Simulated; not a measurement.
# CoCl2, PBE0: a self-consistent calculation at fixed positions

Program: an electronic-structure code (development build), plane waves with its own PAW datasets. The cell is a known structure type with other elements put in, then strained and with its atoms displaced. It was generated, and needn't be a real material.

## Input

Lengths are in Å, energies in eV and positions fractional. Keys for the starting density, mixing and convergence are left out.

```yaml
crystal:
  lattice:
    - [3.565244, 0.00307, -0.00216]
    - [-1.779964, 3.069061, 0.000496]
    - [-0.003589, -0.001121, 5.883322]
  atoms:
    - { symbol: Co, position: [0.015098, 0.031671, 0.001647], spin: 3.0 }
    - { symbol: Cl, position: [0.352123, 0.698342, 0.244808] }
    - { symbol: Cl, position: [0.696327, 0.355336, 0.751348] }
kpoints:
  mp_grid: { grid: [4, 4, 2], shift: [0, 0, 0] }
magnetization:
  spin_polarized: true
scf:
  occupations: { method: fermi_dirac, width: 0.0244 }
hamiltonian:
  pseudopotentials: { kind: paw }
  xc: pbe0
basis:
  ecutwfc: 420
```

## Result

The hybrid ran on the mesh above. Its free energy and density were then corrected to a 6×6×3 mesh, by adding the change that a PBE run showed between the two meshes.

- Free energy: -7288.5966 eV per cell, -2429.5322 eV per atom (its zero depends on the PAW datasets)
- Valence electrons: 31
- k-points at the start of the run: 20
- Spin: collinear
- Total spin moment of the cell: about 3.0 μB

Electrons near each atom are the smooth valence density's integral over a sphere (radii in Å: Co 1.39, Cl 1.28). The spheres may overlap, only waves up to 11 Å⁻¹ are summed, and the values aren't ionic charges. The spin moments are the program's own, from other spheres that don't overlap.

| Atom | Electrons | Spin moment, μB |
|---|---|---|
| Co 1 | 15.88 | 2.71 |
| Cl 2 | 6.26 | 0.10 |
| Cl 3 | 6.25 | 0.10 |

Long-wave Fourier components of the smooth valence density, as its integral over the cell times exp(-iG·r), in electrons:

| h k l | d, Å | Re | Im |
|---|---|---|---|
| 0 0 1 | 5.883 | 15.5 | -0.14 |
| 1 0 0 | 3.086 | 9.09 | -0.67 |
| 1 -1 0 | 3.081 | 8.42 | 1.24 |
| 0 1 0 | 3.071 | 8.88 | -1.90 |
| 0 0 2 | 2.942 | 5.52 | -0.42 |
| 1 0 -1 | 2.734 | 17.0 | -1.85 |
| 1 0 1 | 2.731 | 6.37 | -0.47 |
| 1 -1 -1 | 2.730 | 6.60 | 1.34 |
| 1 -1 1 | 2.728 | 16.7 | 1.25 |
| 0 1 -1 | 2.723 | 6.28 | -1.25 |
| 0 1 1 | 2.722 | 16.7 | -3.26 |
| 1 0 -2 | 2.131 | 11.9 | -1.06 |
| 1 -1 -2 | 2.128 | 11.7 | 1.25 |
| 1 0 2 | 2.128 | 11.4 | -1.34 |

This state isn't known to be the ground state.
